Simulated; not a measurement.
# Ca2Cu2F8, LDA: a self-consistent calculation at fixed positions

Program: an electronic-structure code (development build), plane waves with its own PAW datasets. The cell matches entry 1534090 of the Crystallography Open Database, at 1.034 times its volume per atom.

## Input

Lengths are in Å, energies in eV and positions fractional. Keys for the starting density, mixing and convergence are left out.

```yaml
crystal:
  lattice:
    - [0.0, 5.437432, 0.0]
    - [5.437432, 0.0, 0.0]
    - [2.718716, 2.718716, -5.217993]
  atoms:
    - { symbol: Ca, position: [0.25, 0.25, 0.5] }
    - { symbol: Ca, position: [0.75, 0.75, 0.5] }
    - { symbol: Cu, position: [0.5, 0.0, 0.0] }
    - { symbol: Cu, position: [0.0, 0.5, 0.0] }
    - { symbol: F, position: [0.8038, 0.3038, 0.7438] }
    - { symbol: F, position: [0.3038, 0.4524, 0.7438] }
    - { symbol: F, position: [0.4524, 0.9524, 0.7438] }
    - { symbol: F, position: [0.9524, 0.8038, 0.7438] }
    - { symbol: F, position: [0.6962, 0.5476, 0.2562] }
    - { symbol: F, position: [0.1962, 0.6962, 0.2562] }
    - { symbol: F, position: [0.0476, 0.1962, 0.2562] }
    - { symbol: F, position: [0.5476, 0.0476, 0.2562] }
kpoints:
  mp_grid: { grid: [4, 4, 4], shift: [0.0, 0.0, 0.0] }
magnetization:
  spin_polarized: false
scf:
  occupations: { method: fermi_dirac, width: 0.0734 }
  lower_state_search: "off"
hamiltonian:
  pseudopotentials: { kind: paw }
  xc: lda
basis:
  ecutwfc: 420
```

## Result

- Free energy: -23016.7371 eV per cell, -1918.0614 eV per atom (its zero depends on the PAW datasets)
- Energy extrapolated to zero smearing: -23016.6528 eV per cell
- Valence electrons: 114
- k-points at the start of the run: 13
- Spin: not polarised

Electrons near each atom are the smooth valence density's integral over a sphere (radii in Å: Ca 1.40, Cu 1.40, F 0.96). The spheres may overlap, only waves up to 11 Å⁻¹ are summed, and the values aren't ionic charges.

| Atom | Electrons |
|---|---|
| Ca 1 | 8.51 |
| Ca 2 | 8.51 |
| Cu 3 | 19.03 |
| Cu 4 | 19.03 |
| F 5 | 6.68 |
| F 6 | 6.68 |
| F 7 | 6.68 |
| F 8 | 6.68 |
| F 9 | 6.68 |
| F 10 | 6.68 |
| F 11 | 6.68 |
| F 12 | 6.68 |

Long-wave Fourier components of the smooth valence density, as its integral over the cell times exp(-iG·r), in electrons:

| h k l | d, Å | Re | Im |
|---|---|---|---|
| 0 0 1 | 5.218 | 16.3 | 0.00 |
| 1 1 1 | 3.845 | -28.1 | 0.00 |
| 1 -1 0 | 3.845 | -28.1 | 0.00 |
| 1 1 0 | 3.095 | -40.4 | 0.00 |
| 1 1 2 | 3.095 | -40.4 | 0.00 |
| 1 -1 1 | 3.095 | -40.4 | 0.00 |
| 1 -1 -1 | 3.095 | -40.4 | 0.00 |
| 0 2 1 | 2.719 | 13.2 | 0.00 |
| 2 0 1 | 2.719 | 13.2 | 0.00 |
| 0 0 2 | 2.609 | -3.15 | 0.00 |
| 0 2 0 | 2.411 | 17.4 | 0.00 |
| 0 2 2 | 2.411 | 17.4 | 0.00 |
| 2 0 0 | 2.411 | 17.4 | 0.00 |
| 2 0 2 | 2.411 | 17.4 | 0.00 |

This state isn't known to be the ground state.
